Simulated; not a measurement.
# Te8Zr2In4, a composed functional: a self-consistent calculation at fixed positions

Program: an electronic-structure code (development build), plane waves with its own PAW datasets. The cell is a known structure type with other elements put in, at an estimated volume. It was generated, and needn't be a real material.

## Input

Lengths are in Å, energies in eV and positions fractional. Keys for the starting density, mixing and convergence are left out.

```yaml
crystal:
  lattice:
    - [3.276394, 5.649106, 0.0]
    - [3.276394, -5.649106, 0.0]
    - [0.0, 0.0, -11.310851]
  atoms:
    - { symbol: Te, position: [0.6628, 0.8064, 0.0] }
    - { symbol: Te, position: [0.3372, 0.1936, 0.0] }
    - { symbol: Te, position: [0.8064, 0.6628, 0.5] }
    - { symbol: Te, position: [0.1936, 0.3372, 0.5] }
    - { symbol: Zr, position: [0.5, 0.5, 0.75] }
    - { symbol: Zr, position: [0.5, 0.5, 0.25] }
    - { symbol: Te, position: [0.5, 0.0, 0.6784] }
    - { symbol: Te, position: [0.0, 0.5, 0.8216] }
    - { symbol: Te, position: [0.5, 0.0, 0.3216] }
    - { symbol: Te, position: [0.0, 0.5, 0.1784] }
    - { symbol: In, position: [0.237, 0.7596, 0.0] }
    - { symbol: In, position: [0.763, 0.2404, 0.0] }
    - { symbol: In, position: [0.7596, 0.237, 0.5] }
    - { symbol: In, position: [0.2404, 0.763, 0.5] }
kpoints:
  mp_grid: { grid: [3, 3, 2], shift: [0.5, 0.5, 0.0] }
magnetization:
  spin_polarized: false
scf:
  occupations: { method: gaussian, width: 0.0132 }
  lower_state_search: "off"
hamiltonian:
  pseudopotentials: { kind: paw }
  xc: { exchange: r2scan, correlation: pbe }
basis:
  ecutwfc: 500
```

## Result

- Free energy: -86790.8434 eV per cell, -6199.3460 eV per atom (its zero depends on the PAW datasets)
- Energy extrapolated to zero smearing: -86790.8433 eV per cell
- Valence electrons: 204
- k-points at the start of the run: 8
- Spin: not polarised

Electrons near each atom are the smooth valence density's integral over a sphere (radii in Å: Te 1.40, Zr 1.40, In 1.40). The spheres may overlap, only waves up to 11 Å⁻¹ are summed, and the values aren't ionic charges.

| Atom | Electrons |
|---|---|
| Te 1 | 14.29 |
| Te 2 | 14.29 |
| Te 3 | 14.29 |
| Te 4 | 14.29 |
| Zr 5 | 9.71 |
| Zr 6 | 9.71 |
| Te 7 | 14.29 |
| Te 8 | 14.29 |
| Te 9 | 14.29 |
| Te 10 | 14.29 |
| In 11 | 11.79 |
| In 12 | 11.79 |
| In 13 | 11.79 |
| In 14 | 11.79 |

Long-wave Fourier components of the smooth valence density, as its integral over the cell times exp(-iG·r), in electrons:

| h k l | d, Å | Re | Im |
|---|---|---|---|
| 0 1 0 | 5.668 | -20.3 | 0.00 |
| 1 0 0 | 5.668 | -20.3 | 0.00 |
| 0 0 2 | 5.655 | 44.6 | 0.00 |
| 1 -1 0 | 5.649 | -44.3 | 0.00 |
| 0 1 1 | 5.068 | -0.51 | 0.00 |
| 0 1 -1 | 5.068 | -0.51 | 0.00 |
| 1 0 1 | 5.068 | 0.51 | 0.00 |
| 1 0 -1 | 5.068 | 0.51 | 0.00 |
| 0 1 2 | 4.004 | 13.7 | 0.00 |
| 0 1 -2 | 4.004 | 13.7 | 0.00 |
| 1 0 2 | 4.004 | 13.7 | 0.00 |
| 1 0 -2 | 4.004 | 13.7 | 0.00 |
| 1 -1 2 | 3.997 | 5.32 | 0.00 |
| 1 -1 -2 | 3.997 | 5.32 | 0.00 |

This state isn't known to be the ground state.
